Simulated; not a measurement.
# Cd2Cu2F8, RPBE +U: a self-consistent calculation at fixed positions

Program: an electronic-structure code (development build), plane waves with its own PAW datasets. The cell matches entry 4030528 of the Crystallography Open Database, at 1.048 times its volume per atom.

## Input

Lengths are in Å, energies in eV and positions fractional. Keys for the starting density, mixing and convergence are left out.

```yaml
crystal:
  lattice:
    - [0.0, 5.412278, 0.0]
    - [5.412278, 0.0, 0.0]
    - [2.706139, 2.706139, -5.24162]
  atoms:
    - { symbol: Cd, position: [0.25, 0.25, 0.5] }
    - { symbol: Cd, position: [0.75, 0.75, 0.5] }
    - { symbol: Cu, position: [0.5, 0.0, 0.0] }
    - { symbol: Cu, position: [0.0, 0.5, 0.0] }
    - { symbol: F, position: [0.8101, 0.3101, 0.746] }
    - { symbol: F, position: [0.3101, 0.4439, 0.746] }
    - { symbol: F, position: [0.4439, 0.9439, 0.746] }
    - { symbol: F, position: [0.9439, 0.8101, 0.746] }
    - { symbol: F, position: [0.6899, 0.5561, 0.254] }
    - { symbol: F, position: [0.1899, 0.6899, 0.254] }
    - { symbol: F, position: [0.0561, 0.1899, 0.254] }
    - { symbol: F, position: [0.5561, 0.0561, 0.254] }
kpoints:
  mp_grid: { grid: [4, 4, 4], shift: [0.0, 0.0, 0.0] }
magnetization:
  spin_polarized: false
scf:
  occupations: { method: fermi_dirac }
  lower_state_search: "off"
hamiltonian:
  pseudopotentials: { kind: paw }
  xc: rpbe
  hubbard:
    projectors: all-electron-ortho-atomic
    sites: [{ species: Cu, l: d, u_eff: 2.63 }]
basis:
  ecutwfc: 420
```

## Result

- Free energy: -36267.7844 eV per cell, -3022.3154 eV per atom (its zero depends on the PAW datasets)
- Energy extrapolated to zero smearing: -36267.6600 eV per cell
- Valence electrons: 134
- k-points at the start of the run: 13
- Spin: not polarised

Electrons near each atom are the smooth valence density's integral over a sphere (radii in Å: Cd 1.40, Cu 1.40, F 0.96). The spheres may overlap, only waves up to 11 Å⁻¹ are summed, and the values aren't ionic charges.

| Atom | Electrons |
|---|---|
| Cd 1 | 18.48 |
| Cd 2 | 18.48 |
| Cu 3 | 18.78 |
| Cu 4 | 18.78 |
| F 5 | 6.70 |
| F 6 | 6.70 |
| F 7 | 6.70 |
| F 8 | 6.70 |
| F 9 | 6.70 |
| F 10 | 6.70 |
| F 11 | 6.70 |
| F 12 | 6.70 |

Eigenvalues of the Hubbard occupation matrices (for one spin):

- Cu 3 3d: 0.70 0.98 1.00 1.00 1.00
- Cu 4 3d: 0.70 0.98 1.00 1.00 1.00

Long-wave Fourier components of the smooth valence density, as its integral over the cell times exp(-iG·r), in electrons:

| h k l | d, Å | Re | Im |
|---|---|---|---|
| 0 0 1 | 5.242 | -1.47 | 0.00 |
| 1 1 1 | 3.827 | -9.06 | 0.00 |
| 1 -1 0 | 3.827 | -9.06 | 0.00 |
| 1 1 0 | 3.091 | -56.4 | 0.00 |
| 1 1 2 | 3.091 | -56.4 | 0.00 |
| 1 -1 1 | 3.091 | -56.4 | 0.00 |
| 1 -1 -1 | 3.091 | -56.4 | 0.00 |
| 0 2 1 | 2.706 | 25.0 | 0.00 |
| 2 0 1 | 2.706 | 25.0 | 0.00 |
| 0 0 2 | 2.621 | 11.1 | 0.00 |
| 0 2 0 | 2.405 | 3.60 | 0.00 |
| 0 2 2 | 2.405 | 3.60 | 0.00 |
| 2 0 0 | 2.405 | 3.60 | 0.00 |
| 2 0 2 | 2.405 | 3.60 | 0.00 |

This state isn't known to be the ground state.
